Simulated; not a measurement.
# Cu4Cd2, a composed functional +U: a self-consistent calculation at fixed positions

Program: an electronic-structure code (development build), plane waves with its own PAW datasets. The cell is a known structure type with other elements put in, then strained and with its atoms displaced. It was generated, and needn't be a real material.

## Input

Lengths are in Å, energies in eV and positions fractional. Keys for the starting density, mixing and convergence are left out.

```yaml
crystal:
  lattice:
    - [-0.049846, 3.77712, 3.783201]
    - [3.740047, -0.033699, 3.767054]
    - [3.666456, 3.687381, 0.039893]
  atoms:
    - { symbol: Cu, position: [0.632693, 0.669439, 0.60649] }
    - { symbol: Cu, position: [0.12942, 0.623929, 0.60145] }
    - { symbol: Cu, position: [0.610091, 0.614622, 0.142514] }
    - { symbol: Cu, position: [0.593944, 0.158594, 0.622524] }
    - { symbol: Cd, position: [0.978756, 0.022043, 0.006648] }
    - { symbol: Cd, position: [0.211389, 0.260012, 0.231744] }
kpoints:
  mp_grid: { grid: [4, 4, 4], shift: [0.0, 0.5, 0.5] }
magnetization:
  spin_polarized: false
scf:
  occupations: { method: fermi_dirac }
  lower_state_search: "off"
hamiltonian:
  pseudopotentials: { kind: paw }
  xc: { exchange: rpbe, correlation: pbe }
  hubbard:
    projectors: all-electron-ortho-atomic
    sites: [{ species: Cu, l: d, u_eff: 5.51 }]
basis:
  ecutwfc: 420
```

## Result

- Free energy: -43045.0213 eV per cell, -7174.1702 eV per atom (its zero depends on the PAW datasets)
- Energy extrapolated to zero smearing: -43044.9911 eV per cell
- Valence electrons: 116
- k-points at the start of the run: 32
- Spin: not polarised

Electrons near each atom are the smooth valence density's integral over a sphere (radii in Å: Cu 1.40, Cd 1.40). The spheres may overlap, only waves up to 11 Å⁻¹ are summed, and the values aren't ionic charges.

| Atom | Electrons |
|---|---|
| Cu 1 | 18.42 |
| Cu 2 | 18.41 |
| Cu 3 | 18.45 |
| Cu 4 | 18.40 |
| Cd 5 | 18.68 |
| Cd 6 | 18.64 |

Eigenvalues of the Hubbard occupation matrices (for one spin):

- Cu 1 3d: 0.99 0.99 0.99 0.99 0.99
- Cu 2 3d: 0.99 0.99 0.99 0.99 0.99
- Cu 3 3d: 0.99 0.99 0.99 0.99 0.99
- Cu 4 3d: 0.99 0.99 0.99 0.99 0.99

Long-wave Fourier components of the smooth valence density, as its integral over the cell times exp(-iG·r), in electrons:

| h k l | d, Å | Re | Im |
|---|---|---|---|
| 1 0 0 | 4.383 | -6.31 | 6.45 |
| 0 1 0 | 4.358 | -8.27 | 4.73 |
| 1 1 1 | 4.306 | -7.60 | -13.4 |
| 0 0 1 | 4.245 | -9.81 | 1.99 |
| 1 1 0 | 3.755 | -1.77 | -1.76 |
| 1 0 1 | 3.747 | 3.67 | -3.67 |
| 0 1 1 | 3.727 | 3.45 | -3.44 |
| 1 -1 0 | 2.687 | 24.6 | 5.64 |
| 2 1 1 | 2.673 | 23.1 | 14.2 |
| 1 2 1 | 2.654 | 25.8 | 13.3 |
| 1 0 -1 | 2.636 | 24.3 | 3.50 |
| 0 1 -1 | 2.633 | 23.5 | -9.85 |
| 1 1 2 | 2.600 | 22.7 | 9.77 |
| 2 0 1 | 2.288 | 17.6 | 32.1 |

This state isn't known to be the ground state.
